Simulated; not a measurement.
# Ag4O4Rb4, RPBE: a self-consistent calculation at fixed positions

Program: an electronic-structure code (development build), plane waves with its own PAW datasets. The cell is strained, with displaced atoms. It was generated, and needn't be a real material.

## Input

Lengths are in Å, energies in eV and positions fractional. Keys for the starting density, mixing and convergence are left out.

```yaml
crystal:
  lattice:
    - [-0.003787, -0.005144, 5.592563]
    - [4.940097, -4.924688, 2.797481]
    - [4.977918, 4.958722, -2.804177]
  atoms:
    - { symbol: Ag, position: [0.187661, 0.009167, 0.325812] }
    - { symbol: Ag, position: [0.176045, 0.698477, 0.997616] }
    - { symbol: Ag, position: [0.904989, 0.998499, 0.736681] }
    - { symbol: Ag, position: [0.838498, 0.312935, 0.00165] }
    - { symbol: O, position: [0.006029, 0.296976, 0.288081] }
    - { symbol: O, position: [0.261385, 0.754277, 0.286711] }
    - { symbol: O, position: [0.015366, 0.701086, 0.695121] }
    - { symbol: O, position: [0.720316, 0.268564, 0.713114] }
    - { symbol: Rb, position: [0.188126, 0.295029, 0.668181] }
    - { symbol: Rb, position: [0.518703, 0.303836, 0.303395] }
    - { symbol: Rb, position: [0.786125, 0.698814, 0.324004] }
    - { symbol: Rb, position: [0.505224, 0.69618, 0.671152] }
kpoints:
  mp_grid: { grid: [4, 3, 3], shift: [0.0, 0.5, 0.0] }
magnetization:
  spin_polarized: false
scf:
  occupations: { method: fermi_dirac }
  lower_state_search: "off"
hamiltonian:
  pseudopotentials: { kind: paw }
  xc: rpbe
basis:
  ecutwfc: 420
```

## Result

- Free energy: -45764.7560 eV per cell, -3813.7297 eV per atom (its zero depends on the PAW datasets)
- Energy extrapolated to zero smearing: -45764.7559 eV per cell
- Valence electrons: 136
- k-points at the start of the run: 19
- Spin: not polarised

Electrons near each atom are the smooth valence density's integral over a sphere (radii in Å: Ag 1.40, O 0.95, Rb 1.40). The spheres may overlap, only waves up to 11 Å⁻¹ are summed, and the values aren't ionic charges.

| Atom | Electrons |
|---|---|
| Ag 1 | 18.64 |
| Ag 2 | 18.15 |
| Ag 3 | 18.40 |
| Ag 4 | 18.25 |
| O 5 | 5.66 |
| O 6 | 5.73 |
| O 7 | 5.59 |
| O 8 | 5.67 |
| Rb 9 | 7.54 |
| Rb 10 | 7.51 |
| Rb 11 | 7.54 |
| Rb 12 | 7.53 |

Long-wave Fourier components of the smooth valence density, as the integral over the cell of the density times exp(-iG·r), in electrons:

| h k l | d, Å | Re | Im |
|---|---|---|---|
| 0 0 1 | 7.023 | 6.16 | 1.16 |
| 0 1 0 | 6.975 | 9.03 | -0.45 |
| 0 1 1 | 4.959 | -16.5 | 1.05 |
| 0 1 -1 | 4.939 | -14.6 | -1.67 |
| 1 0 -1 | 4.874 | 33.1 | -2.84 |
| 1 1 -1 | 4.870 | 42.8 | -2.88 |
| 1 1 0 | 4.869 | 39.2 | -9.34 |
| 1 0 0 | 4.863 | 35.9 | -6.12 |
| 0 0 2 | 3.511 | -23.3 | 6.93 |
| 0 2 0 | 3.487 | -27.0 | 1.15 |
| 1 0 -2 | 3.483 | -11.4 | -3.59 |
| 1 1 -2 | 3.478 | -9.79 | -3.67 |
| 1 1 1 | 3.476 | -4.67 | 12.0 |
| 1 0 1 | 3.470 | -9.14 | 11.6 |

This state isn't known to be the ground state.
